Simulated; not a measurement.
# InSiS3, r2SCAN with spin-orbit coupling: a self-consistent calculation at fixed positions

Program: an electronic-structure code (development build), plane waves with its own PAW datasets. The cell is a known structure type with other elements put in, at an estimated volume. It was generated, and needn't be a real material.

## Input

Lengths are in Å, energies in eV and positions fractional. Keys for the starting density, mixing and convergence are left out.

```yaml
crystal:
  lattice:
    - [3.142355, 5.442717, 0.0]
    - [-3.142355, 5.442717, 0.0]
    - [0.0, 0.0, 6.337371]
  atoms:
    - { symbol: In, position: [0.3333, 0.3334, 0.4999] }
    - { symbol: Si, position: [0.0, 0.0, 0.3382] }
    - { symbol: S, position: [0.0, 0.6601, 0.23403] }
    - { symbol: S, position: [0.3399, 0.0, 0.23403] }
    - { symbol: S, position: [0.6601, 0.3399, 0.23403] }
kpoints:
  mp_grid: { grid: [4, 4, 3], shift: [0.0, 0.0, 0.5] }
magnetization:
  noncollinear: true
  spin_orbit: true
scf:
  occupations: { method: gaussian, width: 0.0291 }
hamiltonian:
  pseudopotentials: { kind: paw_fr }
  xc: r2scan
basis:
  ecutwfc: 500
```

## Result

- Free energy: -8957.1445 eV per cell, -1791.4289 eV per atom (its zero depends on the PAW datasets)
- Energy extrapolated to zero smearing: -8957.1412 eV per cell
- Valence electrons: 35
- k-points at the start of the run: 26
- Spin: spinor wavefunctions, with every site's spin moment under 0.01 μB

Electrons near each atom are the smooth valence density's integral over a sphere (radii in Å: In 1.40, Si 1.40, S 1.32). The spheres may overlap, only waves up to 11 Å⁻¹ are summed, and the values aren't ionic charges.

| Atom | Electrons |
|---|---|
| In 1 | 11.27 |
| Si 2 | 3.29 |
| S 3 | 5.19 |
| S 4 | 5.19 |
| S 5 | 5.19 |

Long-wave Fourier components of the smooth valence density, as its integral over the cell times exp(-iG·r), in electrons:

| h k l | d, Å | Re | Im |
|---|---|---|---|
| 0 0 1 | 6.337 | -11.0 | -17.6 |
| 1 0 0 | 5.443 | -3.18 | -9.13 |
| 0 1 0 | 5.443 | -3.18 | -9.12 |
| 1 1 0 | 5.443 | -3.18 | 9.13 |
| 1 0 1 | 4.129 | 3.81 | 6.71 |
| 1 0 -1 | 4.129 | 3.77 | 9.40 |
| 0 1 1 | 4.129 | 3.81 | 6.70 |
| 0 1 -1 | 4.129 | 3.78 | 9.40 |
| 1 1 1 | 4.129 | 3.78 | -9.40 |
| 1 1 -1 | 4.129 | 3.81 | -6.71 |
| 0 0 2 | 3.169 | -1.11 | -0.38 |
| 1 -1 0 | 3.142 | 4.70 | -7.28 |
| 2 1 0 | 3.142 | 4.70 | 7.29 |
| 1 2 0 | 3.142 | 4.70 | -7.30 |

A later search on this cell and these settings reached a lower state, so the state above isn't the ground state.
